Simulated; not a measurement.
# VO3NEu2, PBE: a self-consistent calculation at fixed positions

Program: an electronic-structure code (development build), plane waves with its own PAW datasets. The cell is a crystal's, with a point defect. It was generated, and needn't be a real material.

## Input

Lengths are in Å, energies in eV and positions fractional. Keys for the starting density, mixing and convergence are left out.

```yaml
crystal:
  lattice:
    - [0.038118, 3.919458, -0.004276]
    - [4.083249, 0.038118, 0.017953]
    - [2.031683, 1.985696, -5.921029]
  atoms:
    - { symbol: V, position: [0.997625, 0.992283, 0.001437] }
    - { symbol: O, position: [0.491335, 0.005625, 0.00199] }
    - { symbol: O, position: [0.003132, 0.504029, 0.000232] }
    - { symbol: "N", position: [0.144879, 0.142471, 0.708679] }
    - { symbol: O, position: [0.854989, 0.859903, 0.294237] }
    - { symbol: Eu, position: [0.366586, 0.359082, 0.287735] }
    - { symbol: Eu, position: [0.654799, 0.64228, 0.706456] }
kpoints:
  mp_grid: { grid: [5, 5, 3], shift: [0.0, 0.0, 0.0] }
magnetization:
  spin_polarized: false
scf:
  occupations: { method: fermi_dirac }
  lower_state_search: "off"
hamiltonian:
  pseudopotentials: { kind: paw }
  xc: pbe
basis:
  ecutwfc: 420
```

## Result

- Free energy: -22526.5804 eV per cell, -3218.0829 eV per atom (its zero depends on the PAW datasets)
- Energy extrapolated to zero smearing: -22525.7879 eV per cell
- Valence electrons: 70
- k-points at the start of the run: 38
- Spin: not polarised

Electrons near each atom are the smooth valence density's integral over a sphere (radii in Å: V 1.40, O 0.95, N 1.02, Eu 1.40). The spheres may overlap, only waves up to 11 Å⁻¹ are summed, and the values aren't ionic charges.

| Atom | Electrons |
|---|---|
| V 1 | 14.06 |
| O 2 | 5.72 |
| O 3 | 5.70 |
| N 4 | 4.90 |
| O 5 | 5.74 |
| Eu 6 | 14.73 |
| Eu 7 | 14.71 |

Long-wave Fourier components of the smooth valence density, as its integral over the cell times exp(-iG·r), in electrons:

| h k l | d, Å | Re | Im |
|---|---|---|---|
| 0 0 1 | 5.928 | 12.6 | -1.20 |
| 0 1 0 | 3.871 | 0.71 | 1.18 |
| 0 1 1 | 3.849 | 1.09 | -0.79 |
| 1 0 1 | 3.724 | 1.06 | -0.40 |
| 1 0 0 | 3.718 | 0.94 | 1.48 |
| 0 0 2 | 2.964 | -6.40 | -0.26 |
| 1 1 1 | 2.854 | 25.4 | -0.54 |
| 0 1 -1 | 2.853 | 17.6 | 0.48 |
| 0 1 2 | 2.826 | 17.6 | 0.50 |
| 1 -1 0 | 2.801 | 25.0 | -1.73 |
| 1 0 2 | 2.786 | 17.4 | -0.99 |
| 1 0 -1 | 2.779 | 17.2 | -1.28 |
| 1 1 0 | 2.577 | -6.07 | 1.85 |
| 1 1 2 | 2.567 | -7.63 | -0.20 |

This state isn't known to be the ground state.
